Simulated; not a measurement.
# Bi4Pt2, PBE: a self-consistent calculation at fixed positions

Program: an electronic-structure code (development build), plane waves with its own PAW datasets. The cell is a crystal's, with a point defect. It was generated, and needn't be a real material.

## Input

Lengths are in Å, energies in eV and positions fractional. Keys for the starting density, mixing and convergence are left out.

```yaml
crystal:
  lattice:
    - [0.119265, -0.040578, 5.411944]
    - [3.683308, -3.624548, 2.803945]
    - [3.454995, 3.515499, -2.657742]
  atoms:
    - { symbol: Bi, position: [0.333595, 0.958888, 0.049135] }
    - { symbol: Pt, position: [0.739961, 0.999065, 0.973943] }
    - { symbol: Pt, position: [0.74514, 0.49873, 0.846879] }
    - { symbol: Bi, position: [0.095255, 0.267948, 0.554061] }
    - { symbol: Bi, position: [0.312767, 0.511144, 0.175082] }
    - { symbol: Bi, position: [0.822852, 0.860667, 0.535362] }
kpoints:
  mp_grid: { grid: [4, 4, 4], shift: [0.5, 0.0, 0.5] }
magnetization:
  spin_polarized: false
scf:
  occupations: { method: gaussian, width: 0.0155 }
  lower_state_search: "off"
hamiltonian:
  pseudopotentials: { kind: paw }
  xc: pbe
basis:
  ecutwfc: 420
```

## Result

- Free energy: -74629.1057 eV per cell, -12438.1843 eV per atom (its zero depends on the PAW datasets)
- Energy extrapolated to zero smearing: -74629.1051 eV per cell
- Valence electrons: 96
- k-points at the start of the run: 32
- Spin: not polarised

Electrons near each atom are the smooth valence density's integral over a sphere (radii in Å: Bi 1.40, Pt 1.40). The spheres may overlap, only waves up to 11 Å⁻¹ are summed, and the values aren't ionic charges.

| Atom | Electrons |
|---|---|
| Bi 1 | 13.17 |
| Pt 2 | 17.17 |
| Pt 3 | 16.92 |
| Bi 4 | 12.89 |
| Bi 5 | 12.88 |
| Bi 6 | 13.03 |

Long-wave Fourier components of the smooth valence density, as its integral over the cell times exp(-iG·r), in electrons:

| h k l | d, Å | Re | Im |
|---|---|---|---|
| 0 1 0 | 5.108 | 5.77 | 1.13 |
| 0 0 1 | 4.956 | 17.2 | 7.24 |
| 1 1 0 | 4.399 | -9.86 | 0.86 |
| 1 1 -1 | 4.330 | -5.50 | 4.77 |
| 1 0 0 | 4.274 | 2.76 | 12.4 |
| 1 0 -1 | 4.224 | 4.47 | -3.71 |
| 0 1 1 | 3.566 | 7.59 | 2.54 |
| 0 1 -1 | 3.548 | 1.86 | 6.02 |
| 1 2 0 | 2.826 | -17.1 | 14.2 |
| 1 2 -1 | 2.803 | 28.7 | -0.59 |
| 1 1 1 | 2.758 | 16.9 | -5.13 |
| 1 -1 0 | 2.727 | 7.02 | 9.54 |
| 1 0 1 | 2.723 | -31.3 | 9.96 |
| 1 -1 -1 | 2.717 | -22.4 | -7.28 |

This state isn't known to be the ground state.
